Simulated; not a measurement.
# Fe2Nb2O8, a composed functional: a self-consistent calculation at fixed positions

Program: an electronic-structure code (development build), plane waves with its own PAW datasets. The cell is strained, with displaced atoms. It was generated, and needn't be a real material.

## Input

Lengths are in Å, energies in eV and positions fractional. Keys for the starting density, mixing and convergence are left out.

```yaml
crystal:
  lattice:
    - [4.915311, -0.01844, -0.003945]
    - [-0.020712, 5.558125, 0.034753]
    - [-0.00845, 0.028759, 4.590623]
  atoms:
    - { symbol: Fe, position: [0.233288, 0.644982, 0.511397] }
    - { symbol: Fe, position: [0.759548, 0.336176, 0.519771] }
    - { symbol: Nb, position: [0.236241, 0.156939, 0.035458] }
    - { symbol: Nb, position: [0.728224, 0.823827, 0.998383] }
    - { symbol: O, position: [0.930281, 0.094498, 0.77723] }
    - { symbol: O, position: [0.569017, 0.135201, 0.239581] }
    - { symbol: O, position: [0.07333, 0.892441, 0.236816] }
    - { symbol: O, position: [0.405691, 0.872277, 0.788259] }
    - { symbol: O, position: [0.409765, 0.39847, 0.73659] }
    - { symbol: O, position: [0.055306, 0.382469, 0.236314] }
    - { symbol: O, position: [0.608264, 0.620035, 0.263769] }
    - { symbol: O, position: [0.922058, 0.584654, 0.738774] }
kpoints:
  mp_grid: { grid: [4, 3, 4], shift: [0.0, 0.5, 0.5] }
magnetization:
  spin_polarized: false
scf:
  occupations: { method: fermi_dirac }
  lower_state_search: "off"
hamiltonian:
  pseudopotentials: { kind: paw }
  xc: { exchange: { rpbe: 0.22, b88: 0.78 }, correlation: pbesol }
basis:
  ecutwfc: 420
```

## Result

- Free energy: -22692.0663 eV per cell, -1891.0055 eV per atom (its zero depends on the PAW datasets)
- Energy extrapolated to zero smearing: -22691.8905 eV per cell
- Valence electrons: 106
- k-points at the start of the run: 24
- Spin: not polarised

Electrons near each atom are the smooth valence density's integral over a sphere (radii in Å: Fe 1.40, Nb 1.40, O 0.95). The spheres may overlap, only waves up to 11 Å⁻¹ are summed, and the values aren't ionic charges.

| Atom | Electrons |
|---|---|
| Fe 1 | 16.16 |
| Fe 2 | 16.30 |
| Nb 3 | 12.53 |
| Nb 4 | 12.36 |
| O 5 | 5.80 |
| O 6 | 5.78 |
| O 7 | 5.81 |
| O 8 | 5.80 |
| O 9 | 5.67 |
| O 10 | 5.79 |
| O 11 | 5.81 |
| O 12 | 5.72 |

Long-wave Fourier components of the smooth valence density, as its integral over the cell times exp(-iG·r), in electrons:

| h k l | d, Å | Re | Im |
|---|---|---|---|
| 0 1 0 | 5.558 | -6.61 | -0.60 |
| 1 0 0 | 4.915 | 3.22 | 0.31 |
| 0 0 1 | 4.590 | -6.27 | 0.50 |
| 1 -1 0 | 3.696 | -7.71 | 0.46 |
| 1 1 0 | 3.668 | 5.82 | -2.63 |
| 0 1 1 | 3.561 | 22.3 | -1.66 |
| 0 1 -1 | 3.518 | 25.6 | 4.18 |
| 1 0 -1 | 3.359 | -1.58 | -0.42 |
| 1 0 1 | 3.350 | -1.93 | -0.60 |
| 1 -1 -1 | 2.893 | 31.0 | 4.10 |
| 1 1 1 | 2.875 | -28.0 | -0.30 |
| 1 -1 1 | 2.864 | 25.5 | -2.20 |
| 1 1 -1 | 2.857 | -26.0 | -8.10 |
| 0 2 0 | 2.779 | -8.03 | -1.09 |

This state isn't known to be the ground state.
